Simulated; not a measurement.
# Zn2S2, a composed functional: a self-consistent calculation at fixed positions

Program: an electronic-structure code (development build), plane waves with its own PAW datasets. The cell matches entry 1011196 of the Crystallography Open Database, at 1.044 times its volume per atom.

## Input

Lengths are in Å, energies in eV and positions fractional. Keys for the starting density, mixing and convergence are left out.

```yaml
crystal:
  lattice:
    - [3.89088755, 0.0, 0.0]
    - [-1.94544377, 3.36960396, 0.0]
    - [0.0, 0.0, 6.36681468]
  atoms:
    - { symbol: Zn, position: [0.3333, 0.6667, 0.0] }
    - { symbol: Zn, position: [0.6666, 0.3333, 0.5] }
    - { symbol: S, position: [0.3333, 0.6667, 0.375] }
    - { symbol: S, position: [0.6666, 0.3333, 0.875] }
kpoints:
  mp_grid: { grid: [5, 5, 3], shift: [0.0, 0.0, 0.0] }
magnetization:
  spin_polarized: false
scf:
  occupations: { method: gaussian, width: 0.0452 }
  lower_state_search: "off"
hamiltonian:
  pseudopotentials: { kind: paw }
  xc: { exchange: slater, correlation: pbe }
basis:
  ecutwfc: 420
```

## Result

- Free energy: -8134.3217 eV per cell, -2033.5804 eV per atom (its zero depends on the PAW datasets)
- Energy extrapolated to zero smearing: -8134.3217 eV per cell
- Valence electrons: 36
- k-points at the start of the run: 18
- Spin: not polarised

Electrons near each atom are the smooth valence density's integral over a sphere (radii in Å: Zn 1.40, S 1.32). The spheres may overlap, only waves up to 11 Å⁻¹ are summed, and the values aren't ionic charges.

| Atom | Electrons |
|---|---|
| Zn 1 | 11.30 |
| Zn 2 | 11.30 |
| S 3 | 5.31 |
| S 4 | 5.31 |

Long-wave Fourier components of the smooth valence density, as its integral over the cell times exp(-iG·r), in electrons:

| h k l | d, Å | Re | Im |
|---|---|---|---|
| 1 -1 0 | 3.370 | -12.0 | 0.00 |
| 1 0 0 | 3.370 | -12.0 | 0.00 |
| 0 1 0 | 3.370 | -12.0 | 0.00 |
| 0 0 2 | 3.183 | 17.3 | 5.70 |
| 1 0 1 | 2.978 | -3.11 | -11.3 |
| 1 0 -1 | 2.978 | 3.12 | -11.3 |
| 1 -1 1 | 2.978 | 3.11 | 11.3 |
| 1 -1 -1 | 2.978 | -3.12 | 11.3 |
| 0 1 1 | 2.978 | 3.11 | 11.3 |
| 0 1 -1 | 2.978 | -3.11 | 11.3 |
| 1 0 2 | 2.314 | -7.14 | -1.37 |
| 1 0 -2 | 2.314 | -7.15 | 1.37 |
| 1 -1 2 | 2.314 | -7.14 | -1.37 |
| 1 -1 -2 | 2.314 | -7.15 | 1.37 |

This state isn't known to be the ground state.
